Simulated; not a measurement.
# I2Na2O4F3, PBE: a self-consistent calculation at fixed positions

Program: an electronic-structure code (development build), plane waves with its own PAW datasets. The cell is a crystal's, with a point defect. It was generated, and needn't be a real material.

## Input

Lengths are in Å, energies in eV and positions fractional. Keys for the starting density, mixing and convergence are left out.

```yaml
crystal:
  lattice:
    - [3.485458, 3.660247, 0.006756]
    - [3.484043, -3.658899, -0.000535]
    - [-0.0066, -0.007368, -7.39857]
  atoms:
    - { symbol: I, position: [0.524995, 0.445978, 0.72981] }
    - { symbol: I, position: [0.465715, 0.551781, 0.270119] }
    - { symbol: Na, position: [0.982001, 0.995228, 0.995761] }
    - { symbol: Na, position: [0.990271, 0.951624, 0.479893] }
    - { symbol: O, position: [0.676285, 0.293579, 0.910682] }
    - { symbol: O, position: [0.296336, 0.714472, 0.46296] }
    - { symbol: O, position: [0.340441, 0.656567, 0.058559] }
    - { symbol: O, position: [0.635798, 0.346849, 0.517351] }
    - { symbol: F, position: [0.243723, 0.148163, 0.765025] }
    - { symbol: F, position: [0.188849, 0.224368, 0.249471] }
    - { symbol: F, position: [0.847373, 0.729725, 0.745149] }
kpoints:
  mp_grid: { grid: [4, 4, 3], shift: [0.0, 0.5, 0.5] }
magnetization:
  spin_polarized: false
scf:
  occupations: { method: fermi_dirac }
hamiltonian:
  pseudopotentials: { kind: paw }
  xc: pbe
basis:
  ecutwfc: 420
```

## Result

- Free energy: -22686.8540 eV per cell, -2062.4413 eV per atom (its zero depends on the PAW datasets)
- Energy extrapolated to zero smearing: -22686.7949 eV per cell
- Valence electrons: 97
- k-points at the start of the run: 24
- Spin: not polarised

Electrons near each atom are the smooth valence density's integral over a sphere (radii in Å: I 1.40, Na 1.40, O 0.95, F 0.96). The spheres may overlap, only waves up to 11 Å⁻¹ are summed, and the values aren't ionic charges.

| Atom | Electrons |
|---|---|
| I 1 | 16.08 |
| I 2 | 15.72 |
| Na 3 | 8.29 |
| Na 4 | 8.44 |
| O 5 | 5.79 |
| O 6 | 5.68 |
| O 7 | 5.73 |
| O 8 | 5.82 |
| F 9 | 6.70 |
| F 10 | 6.69 |
| F 11 | 6.69 |

Long-wave Fourier components of the smooth valence density, as its integral over the cell times exp(-iG·r), in electrons:

| h k l | d, Å | Re | Im |
|---|---|---|---|
| 0 0 1 | 7.399 | -4.32 | 6.17 |
| 1 0 0 | 5.048 | -15.0 | -7.54 |
| 0 1 0 | 5.046 | -14.9 | -2.57 |
| 1 0 -1 | 4.175 | 18.1 | 0.03 |
| 0 1 1 | 4.169 | 10.6 | -2.04 |
| 0 1 -1 | 4.169 | -2.84 | -5.20 |
| 1 0 1 | 4.165 | -11.6 | 1.07 |
| 0 0 2 | 3.699 | -10.6 | 5.33 |
| 1 -1 0 | 3.660 | 37.6 | -7.89 |
| 1 1 0 | 3.485 | 39.8 | 1.31 |
| 1 -1 -1 | 3.283 | -24.0 | 3.19 |
| 1 -1 1 | 3.278 | 21.2 | 8.04 |
| 1 1 -1 | 3.155 | 2.11 | 3.69 |
| 1 1 1 | 3.150 | -8.76 | -6.34 |

This state isn't known to be the ground state.
